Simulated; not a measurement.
# Si2Fe4O8, a composed functional: a self-consistent calculation at fixed positions

Program: an electronic-structure code (development build), plane waves with its own PAW datasets. The cell is a known structure type with other elements put in, then strained and with its atoms displaced. It was generated, and needn't be a real material.

## Input

Lengths are in Å, energies in eV and positions fractional. Keys for the starting density, mixing and convergence are left out.

```yaml
crystal:
  lattice:
    - [0.030281, 3.967587, 4.076563]
    - [3.907105, -0.047167, 4.154011]
    - [3.97012, 4.10805, -0.110182]
  atoms:
    - { symbol: Si, position: [0.086433, 0.162528, 0.139673] }
    - { symbol: Si, position: [0.910029, 0.848979, 0.867708] }
    - { symbol: Fe, position: [0.473037, 0.494214, 0.515216] }
    - { symbol: Fe, position: [0.936885, 0.532965, 0.518163] }
    - { symbol: Fe, position: [0.438972, 0.546012, 0.968735] }
    - { symbol: Fe, position: [0.468632, 0.021034, 0.493458] }
    - { symbol: O, position: [0.268091, 0.236025, 0.274876] }
    - { symbol: O, position: [0.265598, 0.784421, 0.681121] }
    - { symbol: O, position: [0.241132, 0.294056, 0.732063] }
    - { symbol: O, position: [0.746097, 0.224548, 0.76034] }
    - { symbol: O, position: [0.764243, 0.198771, 0.201981] }
    - { symbol: O, position: [0.745831, 0.771392, 0.740715] }
    - { symbol: O, position: [0.235689, 0.748764, 0.257099] }
    - { symbol: O, position: [0.720371, 0.717207, 0.295169] }
kpoints:
  mp_grid: { grid: [4, 4, 4], shift: [0.0, 0.5, 0.0] }
magnetization:
  spin_polarized: false
scf:
  occupations: { method: fermi_dirac }
  lower_state_search: "off"
hamiltonian:
  pseudopotentials: { kind: paw }
  xc: { exchange: r2scan, correlation: pbe }
basis:
  ecutwfc: 500
```

## Result

- Free energy: -23765.5785 eV per cell, -1697.5413 eV per atom (its zero depends on the PAW datasets)
- Energy extrapolated to zero smearing: -23765.5536 eV per cell
- Valence electrons: 120
- k-points at the start of the run: 32
- Spin: not polarised

Electrons near each atom are the smooth valence density's integral over a sphere (radii in Å: Si 1.40, Fe 1.40, O 0.95). The spheres may overlap, only waves up to 11 Å⁻¹ are summed, and the values aren't ionic charges.

| Atom | Electrons |
|---|---|
| Si 1 | 4.83 |
| Si 2 | 5.07 |
| Fe 3 | 16.77 |
| Fe 4 | 16.60 |
| Fe 5 | 15.97 |
| Fe 6 | 17.09 |
| O 7 | 5.88 |
| O 8 | 6.01 |
| O 9 | 5.80 |
| O 10 | 5.80 |
| O 11 | 5.87 |
| O 12 | 5.88 |
| O 13 | 5.74 |
| O 14 | 5.81 |

Long-wave Fourier components of the smooth valence density, as the integral over the cell of the density times exp(-iG·r), in electrons:

| h k l | d, Å | Re | Im |
|---|---|---|---|
| 0 0 1 | 4.793 | -28.5 | 4.92 |
| 0 1 0 | 4.691 | -21.9 | 4.59 |
| 1 1 1 | 4.629 | 24.8 | 5.54 |
| 1 0 0 | 4.580 | -24.4 | -4.65 |
| 1 1 0 | 4.167 | 0.10 | 1.54 |
| 1 0 1 | 4.057 | 2.44 | -2.71 |
| 0 1 1 | 3.923 | -0.32 | -6.70 |
| 0 1 -1 | 2.975 | 2.73 | 3.67 |
| 1 0 -1 | 2.867 | 3.85 | 0.38 |
| 1 1 2 | 2.853 | -0.88 | -3.73 |
| 1 2 1 | 2.846 | 0.43 | 0.53 |
| 2 1 1 | 2.843 | -0.21 | -3.82 |
| 1 -1 0 | 2.788 | 1.25 | 1.24 |
| 1 1 -1 | 2.535 | 24.3 | 1.03 |

This state isn't known to be the ground state. Spin polarisation was switched off, and a magnetic state may lie much lower.
